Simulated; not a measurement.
# H6P2O6, PBE: a self-consistent calculation at fixed positions

Program: an electronic-structure code (development build), plane waves with its own PAW datasets. The cell is a known structure type with other elements put in, at an estimated volume. It was generated, and needn't be a real material.

## Input

Lengths are in Å, energies in eV and positions fractional. Keys for the starting density, mixing and convergence are left out.

```yaml
crystal:
  lattice:
    - [5.917498, 0.0, 0.0]
    - [-2.958749, 5.124706, 0.0]
    - [0.0, 0.0, 3.343106]
  atoms:
    - { symbol: H, position: [0.23, 0.14, 0.25] }
    - { symbol: H, position: [0.09, 0.23, 0.75] }
    - { symbol: H, position: [0.86, 0.09, 0.25] }
    - { symbol: H, position: [0.77, 0.86, 0.75] }
    - { symbol: H, position: [0.91, 0.77, 0.25] }
    - { symbol: H, position: [0.14, 0.91, 0.75] }
    - { symbol: P, position: [0.33333, 0.66667, 0.25] }
    - { symbol: P, position: [0.66666, 0.33333, 0.75] }
    - { symbol: O, position: [0.3945, 0.3101, 0.25] }
    - { symbol: O, position: [0.0844, 0.3945, 0.75] }
    - { symbol: O, position: [0.6899, 0.0844, 0.25] }
    - { symbol: O, position: [0.6055, 0.6899, 0.75] }
    - { symbol: O, position: [0.9156, 0.6055, 0.25] }
    - { symbol: O, position: [0.3101, 0.9156, 0.75] }
kpoints:
  mp_grid: { grid: [4, 4, 5], shift: [0.0, 0.0, 0.5] }
magnetization:
  spin_polarized: false
scf:
  occupations: { method: cold, width: 0.0104 }
  lower_state_search: "off"
hamiltonian:
  pseudopotentials: { kind: paw }
  xc: pbe
basis:
  ecutwfc: 420
```

## Result

- Free energy: -5002.9859 eV per cell, -357.3561 eV per atom (its zero depends on the PAW datasets)
- Energy extrapolated to zero smearing: -5002.9859 eV per cell
- Valence electrons: 52
- k-points at the start of the run: 12
- Spin: not polarised

Electrons near each atom are the smooth valence density's integral over a sphere (radii in Å: H 0.66, P 1.39, O 0.95). The spheres may overlap, only waves up to 11 Å⁻¹ are summed, and the values aren't ionic charges.

| Atom | Electrons |
|---|---|
| H 1 | 1.02 |
| H 2 | 1.02 |
| H 3 | 1.02 |
| H 4 | 1.02 |
| H 5 | 1.02 |
| H 6 | 1.02 |
| P 7 | 3.91 |
| P 8 | 3.91 |
| O 9 | 5.75 |
| O 10 | 5.75 |
| O 11 | 5.75 |
| O 12 | 5.75 |
| O 13 | 5.75 |
| O 14 | 5.75 |

Long-wave Fourier components of the smooth valence density, as its integral over the cell times exp(-iG·r), in electrons:

| h k l | d, Å | Re | Im |
|---|---|---|---|
| 0 1 0 | 5.125 | -4.17 | 0.00 |
| 1 0 0 | 5.125 | -4.17 | 0.00 |
| 1 -1 0 | 5.125 | -4.17 | 0.00 |
| 1 1 0 | 2.959 | -7.32 | 0.00 |
| 1 -2 0 | 2.959 | -7.32 | 0.00 |
| 2 -1 0 | 2.959 | -7.32 | 0.00 |
| 0 1 1 | 2.800 | -5.01 | 0.00 |
| 0 1 -1 | 2.800 | 5.01 | 0.00 |
| 1 0 1 | 2.800 | 5.01 | 0.00 |
| 1 0 -1 | 2.800 | -5.01 | 0.00 |
| 1 -1 1 | 2.800 | -5.01 | 0.00 |
| 1 -1 -1 | 2.800 | 5.01 | 0.00 |
| 0 2 0 | 2.562 | -1.85 | 0.00 |
| 2 0 0 | 2.562 | -1.85 | 0.00 |

This state isn't known to be the ground state.
